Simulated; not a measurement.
# C3BN2OH5, a composed functional: a self-consistent calculation at fixed positions

Program: an electronic-structure code (development build), plane waves with its own PAW datasets. The system is an isolated atom, molecule or cluster in a periodic box.

## Input

Lengths are in Å, energies in eV and positions fractional. Keys for the starting density, mixing and convergence are left out.

```yaml
crystal:
  lattice:
    - [14.017905, 0.0, 0.0]
    - [0.0, 14.472697, 0.0]
    - [0.0, 0.0, 16.308203]
  atoms:
    - { symbol: C, position: [0.569085117, 0.599370774, 0.617784041] }
    - { symbol: B, position: [0.554757218, 0.495220789, 0.595613543] }
    - { symbol: "N", position: [0.540005452, 0.404887971, 0.570273202] }
    - { symbol: C, position: [0.456936944, 0.385185385, 0.52165462] }
    - { symbol: C, position: [0.465358703, 0.410540664, 0.434316348] }
    - { symbol: "N", position: [0.469265013, 0.435392893, 0.364361686] }
    - { symbol: O, position: [0.392414722, 0.451660364, 0.31333282] }
    - { symbol: H, position: [0.522776808, 0.646928594, 0.588276415] }
    - { symbol: H, position: [0.565591202, 0.607496751, 0.68666718] }
    - { symbol: H, position: [0.635473678, 0.6178077, 0.602024118] }
    - { symbol: H, position: [0.399255021, 0.353071406, 0.534889095] }
    - { symbol: H, position: [0.364526322, 0.505956501, 0.333781714] }
kpoints:
  mp_grid: { grid: [1, 1, 1], shift: [0, 0, 0] }
magnetization:
  spin_polarized: false
scf:
  occupations: { method: gaussian, width: 0.0293 }
hamiltonian:
  pseudopotentials: { kind: paw }
  xc:
    exchange: pbe
    correlation: pbe
    exx: { coeff: 0.425, omega: 0.242 }
basis:
  ecutwfc: 420
```

## Result

- Free energy: -2315.5242 eV per cell, -192.9603 eV per atom (its zero depends on the PAW datasets)
- Valence electrons: 36
- k-points at the start of the run: 1
- Spin: not polarised

Electrons near each atom are the smooth valence density's integral over a sphere (radii in Å: C 1.06, B 1.15, N 1.02, O 0.95, H 0.66). The spheres may overlap, only waves up to 11 Å⁻¹ are summed, and the values aren't ionic charges.

| Atom | Electrons |
|---|---|
| C 1 | 4.69 |
| B 2 | 3.45 |
| N 3 | 5.23 |
| C 4 | 4.58 |
| C 5 | 4.70 |
| N 6 | 5.67 |
| O 7 | 6.00 |
| H 8 | 0.89 |
| H 9 | 0.82 |
| H 10 | 0.99 |
| H 11 | 1.05 |
| H 12 | 1.14 |

Long-wave Fourier components of the smooth valence density, as its integral over the cell times exp(-iG·r), in electrons:

| h k l | d, Å | Re | Im |
|---|---|---|---|
| 0 0 1 | 16.308 | -26.2 | -2.59 |
| 0 1 0 | 14.473 | -30.1 | -7.98 |
| 1 0 0 | 14.018 | -32.0 | -2.68 |
| 0 1 1 | 10.825 | 16.5 | 10.1 |
| 0 1 -1 | 10.825 | 26.4 | 3.31 |
| 1 0 1 | 10.630 | 16.0 | 2.47 |
| 1 0 -1 | 10.630 | 31.3 | -1.01 |
| 1 1 0 | 10.069 | 22.7 | 10.1 |
| 1 -1 0 | 10.069 | 30.6 | -4.77 |
| 1 1 1 | 8.568 | -5.64 | -9.10 |
| 1 1 -1 | 8.568 | -27.8 | -5.06 |
| 1 -1 1 | 8.568 | -19.4 | 2.74 |
| 1 -1 -1 | 8.568 | -24.6 | 8.57 |
| 0 0 2 | 8.154 | 6.07 | -1.36 |

This state isn't known to be the ground state.
